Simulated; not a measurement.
# Au3RbSe2, r2SCAN: a self-consistent calculation at fixed positions

Program: an electronic-structure code (development build), plane waves with its own PAW datasets. The cell matches entry 1510509 of the Crystallography Open Database, at 1.020 times its volume per atom.

## Input

Lengths are in Å, energies in eV and positions fractional. Keys for the starting density, mixing and convergence are left out.

```yaml
crystal:
  lattice:
    - [6.153472, 0.0, 0.0]
    - [-3.076736, 5.329065, 0.0]
    - [0.0, 0.0, 5.259446]
  atoms:
    - { symbol: Au, position: [0.5, 0.0, 0.0] }
    - { symbol: Au, position: [0.0, 0.5, 0.0] }
    - { symbol: Au, position: [0.5, 0.5, 0.0] }
    - { symbol: Rb, position: [0.0, 0.0, 0.5] }
    - { symbol: Se, position: [0.6667, 0.3333, 0.325] }
    - { symbol: Se, position: [0.3333, 0.6667, 0.675] }
kpoints:
  mp_grid: { grid: [4, 4, 4], shift: [0.0, 0.0, 0.5] }
magnetization:
  spin_polarized: false
scf:
  occupations: { method: fermi_dirac }
  lower_state_search: "off"
hamiltonian:
  pseudopotentials: { kind: paw }
  xc: r2scan
basis:
  ecutwfc: 500
```

## Result

- Free energy: -53727.7450 eV per cell, -8954.6242 eV per atom (its zero depends on the PAW datasets)
- Energy extrapolated to zero smearing: -53727.7450 eV per cell
- Valence electrons: 98
- k-points at the start of the run: 20
- Spin: not polarised

Electrons near each atom are the smooth valence density's integral over a sphere (radii in Å: Au 1.40, Rb 1.40, Se 1.40). The spheres may overlap, only waves up to 11 Å⁻¹ are summed, and the values aren't ionic charges.

| Atom | Electrons |
|---|---|
| Au 1 | 17.90 |
| Au 2 | 17.90 |
| Au 3 | 17.89 |
| Rb 4 | 7.44 |
| Se 5 | 15.19 |
| Se 6 | 15.19 |

Long-wave Fourier components of the smooth valence density, as its integral over the cell times exp(-iG·r), in electrons:

| h k l | d, Å | Re | Im |
|---|---|---|---|
| 1 0 0 | 5.329 | -23.5 | 0.00 |
| 0 1 0 | 5.329 | -23.5 | 0.00 |
| 1 -1 0 | 5.329 | -23.5 | 0.00 |
| 0 0 1 | 5.259 | 28.9 | 0.00 |
| 1 0 1 | 3.743 | 5.47 | 0.00 |
| 1 0 -1 | 3.743 | -32.3 | 0.00 |
| 0 1 1 | 3.743 | -32.3 | 0.00 |
| 0 1 -1 | 3.743 | 5.47 | 0.00 |
| 1 -1 1 | 3.743 | -32.3 | 0.00 |
| 1 -1 -1 | 3.743 | 5.46 | 0.00 |
| 1 1 0 | 3.077 | 14.3 | 0.00 |
| 2 -1 0 | 3.077 | 14.3 | 0.00 |
| 1 -2 0 | 3.077 | 14.3 | 0.00 |
| 2 0 0 | 2.664 | 24.9 | 0.00 |

This state isn't known to be the ground state.
